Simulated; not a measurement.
# DyAgBi2O3, PBE: a self-consistent calculation at fixed positions

Program: an electronic-structure code (development build), plane waves with its own PAW datasets. The cell is a crystal's, with a point defect. It was generated, and needn't be a real material.

## Input

Lengths are in Å, energies in eV and positions fractional. Keys for the starting density, mixing and convergence are left out.

```yaml
crystal:
  lattice:
    - [3.844046, -0.000444, 0.000533]
    - [-0.000444, 3.844647, -0.000794]
    - [0.001257, -0.001876, 9.073406]
  atoms:
    - { symbol: Dy, position: [0.033512, 0.984567, 0.001211] }
    - { symbol: Ag, position: [0.998321, 0.030406, 0.500392] }
    - { symbol: Bi, position: [0.488493, 0.527396, 0.736655] }
    - { symbol: Bi, position: [0.508918, 0.494175, 0.256591] }
    - { symbol: O, position: [0.012384, 0.49145, 0.845095] }
    - { symbol: O, position: [0.499375, 0.997276, 0.164344] }
    - { symbol: O, position: [0.022042, 0.499854, 0.157676] }
kpoints:
  mp_grid: { grid: [5, 5, 2], shift: [0.5, 0.5, 0.0] }
magnetization:
  spin_polarized: false
scf:
  occupations: { method: fermi_dirac }
  lower_state_search: "off"
hamiltonian:
  pseudopotentials: { kind: paw }
  xc: pbe
basis:
  ecutwfc: 420
```

## Result

- Free energy: -44688.1021 eV per cell, -6384.0146 eV per atom (its zero depends on the PAW datasets)
- Energy extrapolated to zero smearing: -44687.7201 eV per cell
- Valence electrons: 87
- k-points at the start of the run: 26
- Spin: not polarised

Electrons near each atom are the smooth valence density's integral over a sphere (radii in Å: Dy 1.40, Ag 1.40, Bi 1.40, O 0.95). The spheres may overlap, only waves up to 11 Å⁻¹ are summed, and the values aren't ionic charges.

| Atom | Electrons |
|---|---|
| Dy 1 | 17.96 |
| Ag 2 | 17.90 |
| Bi 3 | 12.83 |
| Bi 4 | 13.04 |
| O 5 | 5.71 |
| O 6 | 5.77 |
| O 7 | 5.77 |

Long-wave Fourier components of the smooth valence density, as its integral over the cell times exp(-iG·r), in electrons:

| h k l | d, Å | Re | Im |
|---|---|---|---|
| 0 0 1 | 9.073 | 8.35 | -5.17 |
| 0 0 2 | 4.537 | 3.40 | -5.88 |
| 0 1 0 | 3.845 | 4.63 | -0.22 |
| 1 0 0 | 3.844 | 14.6 | -4.20 |
| 0 1 -1 | 3.541 | 0.11 | 7.88 |
| 1 0 1 | 3.540 | 4.79 | 0.35 |
| 0 1 1 | 3.539 | -3.07 | -0.23 |
| 1 0 -1 | 3.539 | 3.05 | -7.69 |
| 0 0 3 | 3.025 | -10.4 | 0.03 |
| 0 1 -2 | 2.934 | 40.5 | 1.57 |
| 1 0 2 | 2.933 | 38.2 | 2.27 |
| 0 1 2 | 2.933 | 41.5 | -5.77 |
| 1 0 -2 | 2.932 | 39.1 | -6.33 |
| 1 -1 0 | 2.719 | 23.9 | 1.01 |

This state isn't known to be the ground state.
